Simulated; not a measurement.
# As4O6KN3, a composed functional: a self-consistent calculation at fixed positions

Program: an electronic-structure code (development build), plane waves with its own PAW datasets. The cell is disordered. It was generated, and needn't be a real material.

## Input

Lengths are in Å, energies in eV and positions fractional. Keys for the starting density, mixing and convergence are left out.

```yaml
crystal:
  lattice:
    - [5.979333, -1.483791, -0.102991]
    - [-0.240706, 6.899769, 0.235918]
    - [-0.12789, 0.260879, 6.377757]
  atoms:
    - { symbol: As, position: [0.075296, 0.671594, 0.305553] }
    - { symbol: As, position: [0.050809, 0.182453, 0.413183] }
    - { symbol: As, position: [0.693063, 0.796811, 0.461399] }
    - { symbol: As, position: [0.601804, 0.355834, 0.55389] }
    - { symbol: O, position: [0.137442, 0.335475, 0.040736] }
    - { symbol: O, position: [0.638973, 0.710864, 0.076796] }
    - { symbol: O, position: [0.897635, 0.993506, 0.045538] }
    - { symbol: O, position: [0.432367, 0.475402, 0.861632] }
    - { symbol: O, position: [0.804701, 0.103821, 0.736343] }
    - { symbol: O, position: [0.444604, 0.240711, 0.106772] }
    - { symbol: K, position: [0.282081, 0.883336, 0.797741] }
    - { symbol: "N", position: [0.030625, 0.411094, 0.720148] }
    - { symbol: "N", position: [0.811384, 0.34999, 0.152203] }
    - { symbol: "N", position: [0.800842, 0.556768, 0.869056] }
kpoints:
  mp_grid: { grid: [3, 3, 3], shift: [0.0, 0.0, 0.5] }
magnetization:
  spin_polarized: false
scf:
  occupations: { method: fermi_dirac, width: 0.0312 }
  lower_state_search: "off"
hamiltonian:
  pseudopotentials: { kind: paw }
  xc:
    exchange: { pbe: { weight: 1.0, kappa: 0.508, mu: 0.1985 } }
    correlation: pbe
basis:
  ecutwfc: 420
```

## Result

- Free energy: -25381.7904 eV per cell, -1812.9850 eV per atom (its zero depends on the PAW datasets)
- Energy extrapolated to zero smearing: -25381.7694 eV per cell
- Valence electrons: 120
- k-points at the start of the run: 14
- Spin: not polarised

Electrons near each atom are the smooth valence density's integral over a sphere (radii in Å: As 1.40, O 0.95, K 1.40, N 1.02). The spheres may overlap, only waves up to 11 Å⁻¹ are summed, and the values aren't ionic charges.

| Atom | Electrons |
|---|---|
| As 1 | 13.37 |
| As 2 | 13.36 |
| As 3 | 13.43 |
| As 4 | 13.32 |
| O 5 | 5.16 |
| O 6 | 5.18 |
| O 7 | 5.14 |
| O 8 | 5.16 |
| O 9 | 5.22 |
| O 10 | 5.16 |
| K 11 | 7.79 |
| N 12 | 4.11 |
| N 13 | 4.10 |
| N 14 | 4.09 |

Long-wave Fourier components of the smooth valence density, as its integral over the cell times exp(-iG·r), in electrons:

| h k l | d, Å | Re | Im |
|---|---|---|---|
| 0 1 0 | 6.628 | -9.70 | -6.55 |
| 0 0 1 | 6.364 | -11.0 | -6.21 |
| 1 0 0 | 5.922 | 11.1 | 14.8 |
| 1 -1 0 | 5.171 | 11.9 | 2.54 |
| 0 1 1 | 4.748 | 3.68 | 0.05 |
| 0 1 -1 | 4.447 | -8.70 | 0.51 |
| 1 0 -1 | 4.393 | -0.24 | 4.97 |
| 1 0 1 | 4.280 | -4.65 | -24.8 |
| 1 -1 -1 | 4.167 | -2.85 | 4.32 |
| 1 1 0 | 3.917 | 2.06 | -2.13 |
| 1 -1 1 | 3.875 | -0.90 | -3.69 |
| 1 1 1 | 3.368 | 4.02 | 13.4 |
| 0 2 0 | 3.314 | -20.9 | 7.36 |
| 1 1 -1 | 3.305 | -7.52 | -9.05 |

This state isn't known to be the ground state.
